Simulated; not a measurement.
# Se8La4Ni4, LDA: a self-consistent calculation at fixed positions

Program: an electronic-structure code (development build), plane waves with its own PAW datasets. The cell is a known structure type with other elements put in, then strained and with its atoms displaced. It was generated, and needn't be a real material.

## Input

Lengths are in Å, energies in eV and positions fractional. Keys for the starting density, mixing and convergence are left out.

```yaml
crystal:
  lattice:
    - [6.634927, 0.002288, 0.007954]
    - [0.002546, 7.382766, -0.005616]
    - [-0.91625, -0.005609, 6.974776]
  atoms:
    - { symbol: Se, position: [0.584043, 0.276983, 0.999482] }
    - { symbol: Se, position: [0.3861, 0.780537, 0.519983] }
    - { symbol: Se, position: [0.424556, 0.738352, 0.003887] }
    - { symbol: Se, position: [0.599421, 0.233072, 0.473408] }
    - { symbol: La, position: [0.312668, 0.041111, 0.20469] }
    - { symbol: La, position: [0.713337, 0.52411, 0.304023] }
    - { symbol: La, position: [0.692181, 0.933288, 0.808084] }
    - { symbol: La, position: [0.310029, 0.432041, 0.704835] }
    - { symbol: Se, position: [0.079337, 0.389173, 0.249895] }
    - { symbol: Se, position: [0.89452, 0.918123, 0.217767] }
    - { symbol: Se, position: [0.903043, 0.622227, 0.703026] }
    - { symbol: Se, position: [0.083259, 0.118647, 0.780781] }
    - { symbol: Ni, position: [0.046867, 0.670777, 0.075278] }
    - { symbol: Ni, position: [0.966859, 0.17771, 0.463755] }
    - { symbol: Ni, position: [0.94055, 0.328391, 0.938486] }
    - { symbol: Ni, position: [0.061337, 0.821162, 0.548459] }
kpoints:
  mp_grid: { grid: [3, 3, 3], shift: [0.0, 0.0, 0.0] }
magnetization:
  spin_polarized: false
scf:
  occupations: { method: fermi_dirac }
  lower_state_search: "off"
hamiltonian:
  pseudopotentials: { kind: paw }
  xc: lda
basis:
  ecutwfc: 420
```

## Result

- Free energy: -90482.4458 eV per cell, -5655.1529 eV per atom (its zero depends on the PAW datasets)
- Energy extrapolated to zero smearing: -90482.2008 eV per cell
- Valence electrons: 244
- k-points at the start of the run: 14
- Spin: not polarised

Electrons near each atom are the smooth valence density's integral over a sphere (radii in Å: Se 1.40, La 1.40, Ni 1.38). The spheres may overlap, only waves up to 11 Å⁻¹ are summed, and the values aren't ionic charges.

| Atom | Electrons |
|---|---|
| Se 1 | 15.23 |
| Se 2 | 15.27 |
| Se 3 | 15.17 |
| Se 4 | 15.28 |
| La 5 | 8.28 |
| La 6 | 8.39 |
| La 7 | 8.28 |
| La 8 | 8.27 |
| Se 9 | 15.30 |
| Se 10 | 15.13 |
| Se 11 | 15.27 |
| Se 12 | 15.34 |
| Ni 13 | 17.51 |
| Ni 14 | 17.71 |
| Ni 15 | 17.81 |
| Ni 16 | 17.88 |

Long-wave Fourier components of the smooth valence density, as its integral over the cell times exp(-iG·r), in electrons:

| h k l | d, Å | Re | Im |
|---|---|---|---|
| 0 1 0 | 7.383 | 1.07 | -2.97 |
| 0 0 1 | 6.976 | 0.18 | -1.71 |
| 1 0 0 | 6.579 | 52.8 | 1.62 |
| 1 0 -1 | 5.128 | -5.92 | 4.27 |
| 0 1 -1 | 5.074 | -16.7 | -2.64 |
| 0 1 1 | 5.067 | -21.2 | -1.81 |
| 1 1 0 | 4.913 | 19.4 | -4.85 |
| 1 -1 0 | 4.911 | -22.4 | -0.66 |
| 1 0 1 | 4.505 | -2.17 | 3.04 |
| 1 1 -1 | 4.215 | -27.8 | 0.36 |
| 1 -1 -1 | 4.209 | -11.2 | 1.21 |
| 1 -1 1 | 3.847 | -12.2 | 12.1 |
| 1 1 1 | 3.845 | -9.76 | -0.12 |
| 0 2 0 | 3.691 | -55.0 | 6.08 |

This state isn't known to be the ground state.
